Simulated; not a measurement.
# F2Ba2O2Pd, r2SCAN with spin-orbit coupling: a self-consistent calculation at fixed positions

Program: an electronic-structure code (development build), plane waves with its own PAW datasets. The cell is strained, with displaced atoms. It was generated, and needn't be a real material.

## Input

Lengths are in Å, energies in eV and positions fractional. Keys for the starting density, mixing and convergence are left out.

```yaml
crystal:
  lattice:
    - [-0.006895, 4.008745, -0.085893]
    - [4.17959, -0.006895, 0.025514]
    - [2.043065, 2.146637, -7.313579]
  atoms:
    - { symbol: F, position: [0.636071, 0.216346, 0.536477] }
    - { symbol: F, position: [0.222001, 0.689981, 0.510024] }
    - { symbol: Ba, position: [0.290651, 0.345712, 0.3045] }
    - { symbol: Ba, position: [0.731916, 0.675537, 0.695194] }
    - { symbol: O, position: [0.476636, 0.039026, 0.006869] }
    - { symbol: O, position: [0.031692, 0.484786, 0.992768] }
    - { symbol: Pd, position: [0.963335, 0.989975, 0.034907] }
kpoints:
  mp_grid: { grid: [5, 5, 3], shift: [0.0, 0.5, 0.0] }
magnetization:
  noncollinear: true
  spin_orbit: true
scf:
  occupations: { method: fermi_dirac, width: 0.0742 }
hamiltonian:
  pseudopotentials: { kind: paw_fr }
  xc: r2scan
basis:
  ecutwfc: 500
```

## Result

- Free energy: -21643.0405 eV per cell, -3091.8629 eV per atom (its zero depends on the PAW datasets)
- Energy extrapolated to zero smearing: -21643.0283 eV per cell
- Valence electrons: 64
- k-points at the start of the run: 38
- Spin: spinor wavefunctions, with every site's spin moment under 0.01 μB

Electrons near each atom are the smooth valence density's integral over a sphere (radii in Å: F 0.96, Ba 1.40, O 0.95, Pd 1.40). The spheres may overlap, only waves up to 11 Å⁻¹ are summed, and the values aren't ionic charges.

| Atom | Electrons |
|---|---|
| F 1 | 6.78 |
| F 2 | 6.85 |
| Ba 3 | 7.40 |
| Ba 4 | 7.57 |
| O 5 | 5.63 |
| O 6 | 5.59 |
| Pd 7 | 17.44 |

Long-wave Fourier components of the smooth valence density, as the integral over the cell of the density times exp(-iG·r), in electrons:

| h k l | d, Å | Re | Im |
|---|---|---|---|
| 0 0 1 | 7.278 | 9.14 | -1.60 |
| 0 1 0 | 4.030 | 7.30 | -0.78 |
| 0 1 1 | 4.004 | 8.77 | -3.68 |
| 1 0 1 | 3.904 | 6.98 | 0.01 |
| 1 0 0 | 3.822 | 8.21 | 0.14 |
| 0 0 2 | 3.639 | 26.0 | -9.03 |
| 0 1 -1 | 3.186 | 19.0 | 1.82 |
| 1 0 2 | 3.154 | 16.3 | -3.89 |
| 0 1 2 | 3.148 | 15.2 | -7.32 |
| 1 0 -1 | 3.028 | 20.5 | 4.84 |
| 1 -1 0 | 2.896 | -1.18 | -0.09 |
| 1 1 1 | 2.888 | -0.90 | -5.08 |
| 1 -1 1 | 2.727 | 12.8 | -0.94 |
| 1 1 2 | 2.704 | 12.6 | 3.71 |

This state isn't known to be the ground state.
